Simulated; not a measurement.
# MgAlF5, a composed functional: a self-consistent calculation at fixed positions

Program: an electronic-structure code (development build), plane waves with its own PAW datasets. The cell is strained, with displaced atoms. It was generated, and needn't be a real material.

## Input

Lengths are in Å, energies in eV and positions fractional. Keys for the starting density, mixing and convergence are left out.

```yaml
crystal:
  lattice:
    - [-0.007699, -0.00864, 3.581512]
    - [3.658326, -3.096774, 1.790325]
    - [3.650264, 3.078066, -1.806118]
  atoms:
    - { symbol: Mg, position: [0.947054, 0.027323, 0.992342] }
    - { symbol: Al, position: [0.964976, 0.523447, 0.466389] }
    - { symbol: F, position: [0.984418, 0.74651, 0.750006] }
    - { symbol: F, position: [0.020491, 0.248932, 0.278084] }
    - { symbol: F, position: [0.442893, 0.511449, 0.534087] }
    - { symbol: F, position: [0.60902, 0.779958, 0.195234] }
    - { symbol: F, position: [0.229444, 0.228144, 0.770558] }
kpoints:
  mp_grid: { grid: [6, 4, 4], shift: [0.5, 0.5, 0.5] }
magnetization:
  spin_polarized: false
scf:
  occupations: { method: fermi_dirac }
  lower_state_search: "off"
hamiltonian:
  pseudopotentials: { kind: paw }
  xc: { exchange: { rpw86: 0.11, pbe: 0.89 }, correlation: lda }
basis:
  ecutwfc: 420
```

## Result

- Free energy: -6591.5434 eV per cell, -941.6491 eV per atom (its zero depends on the PAW datasets)
- Energy extrapolated to zero smearing: -6591.5434 eV per cell
- Valence electrons: 48
- k-points at the start of the run: 48
- Spin: not polarised

Electrons near each atom are the smooth valence density's integral over a sphere (radii in Å: Mg 1.40, Al 1.40, F 0.96). The spheres may overlap, only waves up to 11 Å⁻¹ are summed, and the values aren't ionic charges.

| Atom | Electrons |
|---|---|
| Mg 1 | 9.45 |
| Al 2 | 5.77 |
| F 3 | 6.81 |
| F 4 | 6.85 |
| F 5 | 6.89 |
| F 6 | 6.84 |
| F 7 | 6.80 |

Long-wave Fourier components of the smooth valence density, as its integral over the cell times exp(-iG·r), in electrons:

| h k l | d, Å | Re | Im |
|---|---|---|---|
| 0 1 0 | 4.725 | 2.39 | -0.81 |
| 0 0 1 | 4.701 | 2.52 | 2.04 |
| 0 1 1 | 3.654 | 13.9 | -0.69 |
| 1 0 -1 | 3.222 | 1.06 | 0.73 |
| 1 1 0 | 3.211 | 0.78 | -2.43 |
| 1 1 -1 | 3.103 | 13.6 | -1.12 |
| 1 0 0 | 3.090 | 9.46 | -1.82 |
| 0 1 -1 | 3.083 | 13.8 | 1.55 |
| 1 -1 -1 | 2.367 | -10.1 | -1.84 |
| 1 0 -2 | 2.367 | -7.28 | -3.74 |
| 1 2 0 | 2.364 | -7.13 | -1.05 |
| 0 2 0 | 2.362 | -7.69 | -2.66 |
| 1 1 1 | 2.352 | -11.1 | -0.53 |
| 0 0 2 | 2.350 | -6.67 | -1.42 |

This state isn't known to be the ground state.
